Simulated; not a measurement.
# Zr4P8, PBE: a self-consistent calculation at fixed positions

Program: an electronic-structure code (development build), plane waves with its own PAW datasets. The cell is strained, with displaced atoms. It was generated, and needn't be a real material.

## Input

Lengths are in Å, energies in eV and positions fractional. Keys for the starting density, mixing and convergence are left out.

```yaml
crystal:
  lattice:
    - [6.593665, 0.001637, -0.008384]
    - [0.000885, 3.59131, -0.007792]
    - [-0.011287, -0.019401, 8.860565]
  atoms:
    - { symbol: Zr, position: [0.284393, 0.198729, 0.153715] }
    - { symbol: Zr, position: [0.215621, 0.748682, 0.658799] }
    - { symbol: Zr, position: [0.781705, 0.261012, 0.343963] }
    - { symbol: Zr, position: [0.705416, 0.732621, 0.832577] }
    - { symbol: P, position: [0.914117, 0.253368, 0.643513] }
    - { symbol: P, position: [0.559977, 0.71741, 0.143772] }
    - { symbol: P, position: [0.399412, 0.248586, 0.861649] }
    - { symbol: P, position: [0.079944, 0.764199, 0.375655] }
    - { symbol: P, position: [0.886647, 0.210191, 0.048637] }
    - { symbol: P, position: [0.647931, 0.732227, 0.548023] }
    - { symbol: P, position: [0.397912, 0.23601, 0.445683] }
    - { symbol: P, position: [0.117474, 0.756196, 0.943401] }
kpoints:
  mp_grid: { grid: [3, 5, 2], shift: [0.5, 0.0, 0.5] }
magnetization:
  spin_polarized: false
scf:
  occupations: { method: fermi_dirac }
  lower_state_search: "off"
hamiltonian:
  pseudopotentials: { kind: paw }
  xc: pbe
basis:
  ecutwfc: 420
```

## Result

- Free energy: -22791.3832 eV per cell, -1899.2819 eV per atom (its zero depends on the PAW datasets)
- Energy extrapolated to zero smearing: -22791.3474 eV per cell
- Valence electrons: 88
- k-points at the start of the run: 15
- Spin: not polarised

Electrons near each atom are the smooth valence density's integral over a sphere (radii in Å: Zr 1.40, P 1.39). The spheres may overlap, only waves up to 11 Å⁻¹ are summed, and the values aren't ionic charges.

| Atom | Electrons |
|---|---|
| Zr 1 | 10.16 |
| Zr 2 | 10.10 |
| Zr 3 | 10.13 |
| Zr 4 | 10.06 |
| P 5 | 4.63 |
| P 6 | 4.61 |
| P 7 | 4.63 |
| P 8 | 4.57 |
| P 9 | 4.51 |
| P 10 | 4.64 |
| P 11 | 4.51 |
| P 12 | 4.61 |

Long-wave Fourier components of the smooth valence density, as its integral over the cell times exp(-iG·r), in electrons:

| h k l | d, Å | Re | Im |
|---|---|---|---|
| 0 0 1 | 8.861 | -0.70 | 0.88 |
| 1 0 0 | 6.594 | -0.43 | -0.17 |
| 1 0 -1 | 5.296 | -2.82 | -2.70 |
| 1 0 1 | 5.283 | -2.93 | -1.49 |
| 0 0 2 | 4.430 | -5.95 | 0.06 |
| 1 0 -2 | 3.682 | 17.7 | -0.31 |
| 1 0 2 | 3.673 | -15.7 | -0.77 |
| 0 1 0 | 3.591 | 1.27 | 0.34 |
| 0 1 -1 | 3.333 | 19.4 | 1.60 |
| 0 1 1 | 3.323 | -16.5 | -2.59 |
| 2 0 0 | 3.297 | -18.5 | -0.29 |
| 1 1 0 | 3.155 | 0.95 | -3.35 |
| 1 -1 0 | 3.153 | 0.15 | -3.19 |
| 2 0 -1 | 3.092 | -5.70 | 1.46 |

This state isn't known to be the ground state.
